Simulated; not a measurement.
# O8Er2N2, r2SCAN: a self-consistent calculation at fixed positions

Program: an electronic-structure code (development build), plane waves with its own PAW datasets. The cell is a known structure type with other elements put in, at an estimated volume. It was generated, and needn't be a real material.

## Input

Lengths are in Å, energies in eV and positions fractional. Keys for the starting density, mixing and convergence are left out.

```yaml
crystal:
  lattice:
    - [-3.50184, 3.50184, 3.074895]
    - [3.50184, -3.50184, 3.074895]
    - [3.50184, 3.50184, -3.074895]
  atoms:
    - { symbol: O, position: [0.632, 0.199, 0.433] }
    - { symbol: O, position: [0.199, 0.266, 0.567] }
    - { symbol: O, position: [0.266, 0.199, 0.067] }
    - { symbol: O, position: [0.199, 0.632, 0.933] }
    - { symbol: O, position: [0.368, 0.801, 0.567] }
    - { symbol: O, position: [0.801, 0.368, 0.067] }
    - { symbol: O, position: [0.734, 0.801, 0.933] }
    - { symbol: O, position: [0.801, 0.734, 0.433] }
    - { symbol: Er, position: [0.875, 0.125, 0.75] }
    - { symbol: Er, position: [0.125, 0.875, 0.25] }
    - { symbol: "N", position: [0.625, 0.375, 0.25] }
    - { symbol: "N", position: [0.375, 0.625, 0.75] }
kpoints:
  mp_grid: { grid: [4, 4, 4], shift: [0.0, 0.0, 0.0] }
magnetization:
  spin_polarized: false
scf:
  occupations: { method: gaussian, width: 0.0106 }
  lower_state_search: standard
hamiltonian:
  pseudopotentials: { kind: paw }
  xc: r2scan
basis:
  ecutwfc: 500
```

## Result

- Free energy: -29498.3846 eV per cell, -2458.1987 eV per atom (its zero depends on the PAW datasets)
- Energy extrapolated to zero smearing: -29498.3824 eV per cell
- Valence electrons: 102
- k-points at the start of the run: 36 (the crystal's symmetry wasn't imposed)
- Spin: not polarised

Electrons near each atom are the smooth valence density's integral over a sphere (radii in Å: O 0.95, Er 1.40, N 1.02). The spheres may overlap, only waves up to 11 Å⁻¹ are summed, and the values aren't ionic charges.

| Atom | Electrons |
|---|---|
| O 1 | 5.53 |
| O 2 | 5.53 |
| O 3 | 5.53 |
| O 4 | 5.53 |
| O 5 | 5.52 |
| O 6 | 5.52 |
| O 7 | 5.52 |
| O 8 | 5.52 |
| Er 9 | 19.95 |
| Er 10 | 19.95 |
| N 11 | 4.46 |
| N 12 | 4.46 |

Long-wave Fourier components of the smooth valence density, as its integral over the cell times exp(-iG·r), in electrons:

| h k l | d, Å | Re | Im |
|---|---|---|---|
| 0 1 0 | 4.621 | 18.0 | -0.01 |
| 0 1 -1 | 4.621 | -18.0 | 0.01 |
| 1 0 0 | 4.621 | 18.0 | -0.01 |
| 1 0 -1 | 4.621 | 18.0 | -0.01 |
| 1 -1 1 | 3.502 | -44.2 | 0.00 |
| 1 -1 -1 | 3.502 | 44.2 | 0.00 |
| 0 1 1 | 2.791 | 5.75 | 0.01 |
| 0 1 -2 | 2.791 | -5.75 | -0.01 |
| 1 0 1 | 2.791 | -5.75 | -0.01 |
| 1 0 -2 | 2.791 | -5.75 | -0.01 |
| 1 -2 0 | 2.791 | -5.75 | 0.01 |
| 1 -2 1 | 2.791 | -5.75 | 0.01 |
| 2 -1 0 | 2.791 | -5.75 | -0.01 |
| 2 -1 -1 | 2.791 | 5.75 | 0.01 |

This state isn't known to be the ground state.
